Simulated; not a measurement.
# WFeBa2O6, LDA: a self-consistent calculation at fixed positions

Program: an electronic-structure code (development build), plane waves with its own PAW datasets. The cell is disordered. It was generated, and needn't be a real material.

## Input

Lengths are in Å, energies in eV and positions fractional. Keys for the starting density, mixing and convergence are left out.

```yaml
crystal:
  lattice:
    - [5.284512, 0.918506, 0.436452]
    - [0.173029, 5.678718, -0.894086]
    - [0.743306, -1.164177, 5.006307]
  atoms:
    - { symbol: W, position: [0.09572, 0.963893, 0.539231] }
    - { symbol: Fe, position: [0.615688, 0.273301, 0.699376] }
    - { symbol: Ba, position: [0.015975, 0.545505, 0.958979] }
    - { symbol: Ba, position: [0.441046, 0.930608, 0.958136] }
    - { symbol: O, position: [0.328471, 0.291008, 0.457689] }
    - { symbol: O, position: [0.510156, 0.708941, 0.348743] }
    - { symbol: O, position: [0.721843, 0.878791, 0.450961] }
    - { symbol: O, position: [0.267388, 0.530972, 0.329018] }
    - { symbol: O, position: [0.761532, 0.299169, 0.317758] }
    - { symbol: O, position: [0.480619, 0.520525, 0.52172] }
kpoints:
  mp_grid: { grid: [4, 4, 4], shift: [0.0, 0.0, 0.0] }
magnetization:
  spin_polarized: false
scf:
  occupations: { method: gaussian, width: 0.1081 }
  lower_state_search: "off"
hamiltonian:
  pseudopotentials: { kind: paw }
  xc: lda
basis:
  ecutwfc: 420
```

## Result

- Free energy: -29420.5100 eV per cell, -2942.0510 eV per atom (its zero depends on the PAW datasets)
- Energy extrapolated to zero smearing: -29420.4799 eV per cell
- Valence electrons: 86
- k-points at the start of the run: 36
- Spin: not polarised

Electrons near each atom are the smooth valence density's integral over a sphere (radii in Å: W 1.40, Fe 1.40, Ba 1.40, O 0.95). The spheres may overlap, only waves up to 11 Å⁻¹ are summed, and the values aren't ionic charges.

| Atom | Electrons |
|---|---|
| W 1 | 12.24 |
| Fe 2 | 15.83 |
| Ba 3 | 7.52 |
| Ba 4 | 7.53 |
| O 5 | 5.59 |
| O 6 | 5.56 |
| O 7 | 5.58 |
| O 8 | 5.56 |
| O 9 | 5.42 |
| O 10 | 5.63 |

Long-wave Fourier components of the smooth valence density, as its integral over the cell times exp(-iG·r), in electrons:

| h k l | d, Å | Re | Im |
|---|---|---|---|
| 0 1 0 | 5.144 | -2.65 | -6.63 |
| 1 0 0 | 5.089 | -15.2 | 0.48 |
| 0 0 1 | 4.649 | -25.4 | 2.70 |
| 0 1 -1 | 4.498 | -14.0 | -0.51 |
| 1 1 0 | 4.249 | 14.7 | 7.42 |
| 1 0 1 | 4.019 | 1.31 | -2.56 |
| 1 -1 1 | 3.409 | -2.83 | -4.61 |
| 1 1 -1 | 3.333 | -11.2 | -11.1 |
| 1 -1 0 | 3.204 | -1.24 | -4.54 |
| 1 0 -1 | 3.045 | 11.4 | 3.12 |
| 1 1 1 | 2.971 | -20.4 | 0.65 |
| 0 1 1 | 2.902 | 8.67 | 8.29 |
| 0 2 -1 | 2.793 | 5.67 | -3.88 |
| 1 2 -1 | 2.602 | -8.06 | -8.29 |

This state isn't known to be the ground state.
